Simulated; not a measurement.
# C6NH7, r2SCAN: a self-consistent calculation at fixed positions

Program: an electronic-structure code (development build), plane waves with its own PAW datasets. The system is an isolated atom, molecule or cluster in a periodic box.

## Input

Lengths are in Å, energies in eV and positions fractional. Keys for the starting density, mixing and convergence are left out.

```yaml
crystal:
  lattice:
    - [14.396058, 0.0, 0.0]
    - [0.0, 15.80679, 0.0]
    - [0.0, 0.0, 14.104185]
  atoms:
    - { symbol: C, position: [0.564618773, 0.508639531, 0.528852416] }
    - { symbol: C, position: [0.479760639, 0.541660385, 0.518339511] }
    - { symbol: "N", position: [0.410359451, 0.513606974, 0.455573005] }
    - { symbol: C, position: [0.413067382, 0.431655833, 0.420553625] }
    - { symbol: C, position: [0.501025107, 0.388502368, 0.437750819] }
    - { symbol: C, position: [0.57265744, 0.423678279, 0.489493374] }
    - { symbol: C, position: [0.466802184, 0.630092813, 0.550737176] }
    - { symbol: H, position: [0.609337243, 0.533397247, 0.576322683] }
    - { symbol: H, position: [0.363003011, 0.412139795, 0.37051503] }
    - { symbol: H, position: [0.509153955, 0.330605549, 0.399402676] }
    - { symbol: H, position: [0.636996989, 0.386238748, 0.499287133] }
    - { symbol: H, position: [0.4768273, 0.635003889, 0.62948497] }
    - { symbol: H, position: [0.384268962, 0.651023923, 0.550974705] }
    - { symbol: H, position: [0.508397184, 0.669394451, 0.524000513] }
kpoints:
  mp_grid: { grid: [1, 1, 1], shift: [0.0, 0.0, 0.0] }
magnetization:
  spin_polarized: false
scf:
  occupations: { method: fixed }
  lower_state_search: "off"
hamiltonian:
  pseudopotentials: { kind: paw }
  xc: r2scan
basis:
  ecutwfc: 500
```

## Result

- Free energy: -2004.7317 eV per cell, -143.1951 eV per atom (its zero depends on the PAW datasets)
- Valence electrons: 36
- k-points at the start of the run: 1
- Spin: not polarised

Electrons near each atom are the smooth valence density's integral over a sphere (radii in Å: C 1.06, N 1.02, H 0.66). The spheres may overlap, only waves up to 11 Å⁻¹ are summed, and the values aren't ionic charges.

| Atom | Electrons |
|---|---|
| C 1 | 4.80 |
| C 2 | 4.86 |
| N 3 | 5.29 |
| C 4 | 4.62 |
| C 5 | 4.64 |
| C 6 | 4.57 |
| C 7 | 4.71 |
| H 8 | 0.98 |
| H 9 | 0.92 |
| H 10 | 0.90 |
| H 11 | 0.85 |
| H 12 | 0.84 |
| H 13 | 0.72 |
| H 14 | 1.09 |

Long-wave Fourier components of the smooth valence density, as its integral over the cell times exp(-iG·r), in electrons:

| h k l | d, Å | Re | Im |
|---|---|---|---|
| 0 1 0 | 15.807 | -30.1 | -0.81 |
| 1 0 0 | 14.396 | -31.9 | -2.85 |
| 0 0 1 | 14.104 | -32.9 | -2.30 |
| 1 1 0 | 10.643 | 28.0 | 2.77 |
| 1 -1 0 | 10.643 | 25.0 | 1.94 |
| 0 1 1 | 10.524 | 23.2 | 2.74 |
| 0 1 -1 | 10.524 | 32.1 | -1.62 |
| 1 0 1 | 10.075 | 27.3 | 4.00 |
| 1 0 -1 | 10.075 | 31.1 | 0.47 |
| 1 1 1 | 8.496 | -19.9 | -2.94 |
| 1 1 -1 | 8.496 | -32.0 | -1.21 |
| 1 -1 1 | 8.496 | -24.9 | -4.09 |
| 1 -1 -1 | 8.496 | -20.7 | 0.87 |
| 0 2 0 | 7.903 | 16.5 | 2.16 |

This state isn't known to be the ground state.
